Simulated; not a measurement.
# Pt2S4Au, PBE: a self-consistent calculation at fixed positions

Program: an electronic-structure code (development build), plane waves with its own PAW datasets. The cell is a crystal's, with a point defect. It was generated, and needn't be a real material.

## Input

Lengths are in Å, energies in eV and positions fractional. Keys for the starting density, mixing and convergence are left out.

```yaml
crystal:
  lattice:
    - [5.605188, 3.210776, -0.196581]
    - [-1.934301, 3.324926, -0.001824]
    - [3.631539, -0.139857, 5.225103]
  atoms:
    - { symbol: Pt, position: [0.983003, 0.023847, 0.992759] }
    - { symbol: Pt, position: [0.501956, 0.47682, 0.000807] }
    - { symbol: S, position: [0.023908, 0.650599, 0.277009] }
    - { symbol: S, position: [0.56075, 0.129516, 0.23868] }
    - { symbol: S, position: [0.439505, 0.86001, 0.755603] }
    - { symbol: S, position: [0.950645, 0.356634, 0.750204] }
    - { symbol: Au, position: [0.703128, 0.250185, 0.48258] }
kpoints:
  mp_grid: { grid: [3, 5, 4], shift: [0.5, 0.5, 0.0] }
magnetization:
  spin_polarized: false
scf:
  occupations: { method: cold, width: 0.2774 }
  lower_state_search: "off"
hamiltonian:
  pseudopotentials: { kind: paw }
  xc: pbe
basis:
  ecutwfc: 420
```

## Result

- Free energy: -41802.0303 eV per cell, -5971.7186 eV per atom (its zero depends on the PAW datasets)
- Energy extrapolated to zero smearing: -41802.0195 eV per cell
- Valence electrons: 79
- k-points at the start of the run: 31
- Spin: not polarised

Electrons near each atom are the smooth valence density's integral over a sphere (radii in Å: Pt 1.40, S 1.32, Au 1.40). The spheres may overlap, only waves up to 11 Å⁻¹ are summed, and the values aren't ionic charges.

| Atom | Electrons |
|---|---|
| Pt 1 | 16.98 |
| Pt 2 | 16.88 |
| S 3 | 5.16 |
| S 4 | 5.72 |
| S 5 | 5.29 |
| S 6 | 5.24 |
| Au 7 | 18.24 |

Long-wave Fourier components of the smooth valence density, as its integral over the cell times exp(-iG·r), in electrons:

| h k l | d, Å | Re | Im |
|---|---|---|---|
| 1 0 0 | 5.669 | -4.42 | 18.1 |
| 1 0 1 | 5.372 | 6.23 | -12.1 |
| 0 0 1 | 5.315 | 13.9 | -1.07 |
| 0 1 -1 | 3.619 | 1.63 | 8.73 |
| 0 1 0 | 3.616 | 0.36 | -16.8 |
| 1 -1 1 | 3.314 | 28.0 | 6.56 |
| 1 1 0 | 3.294 | 30.9 | 4.50 |
| 2 0 1 | 3.225 | 25.4 | 10.3 |
| 1 0 -1 | 3.188 | 0.67 | -11.0 |
| 1 0 2 | 3.029 | -5.81 | 13.2 |
| 1 -1 0 | 2.851 | 1.70 | -2.48 |
| 1 1 -1 | 2.841 | 1.02 | -2.16 |
| 2 0 0 | 2.835 | 18.4 | -3.62 |
| 1 -1 2 | 2.775 | 17.3 | -3.86 |

This state isn't known to be the ground state.
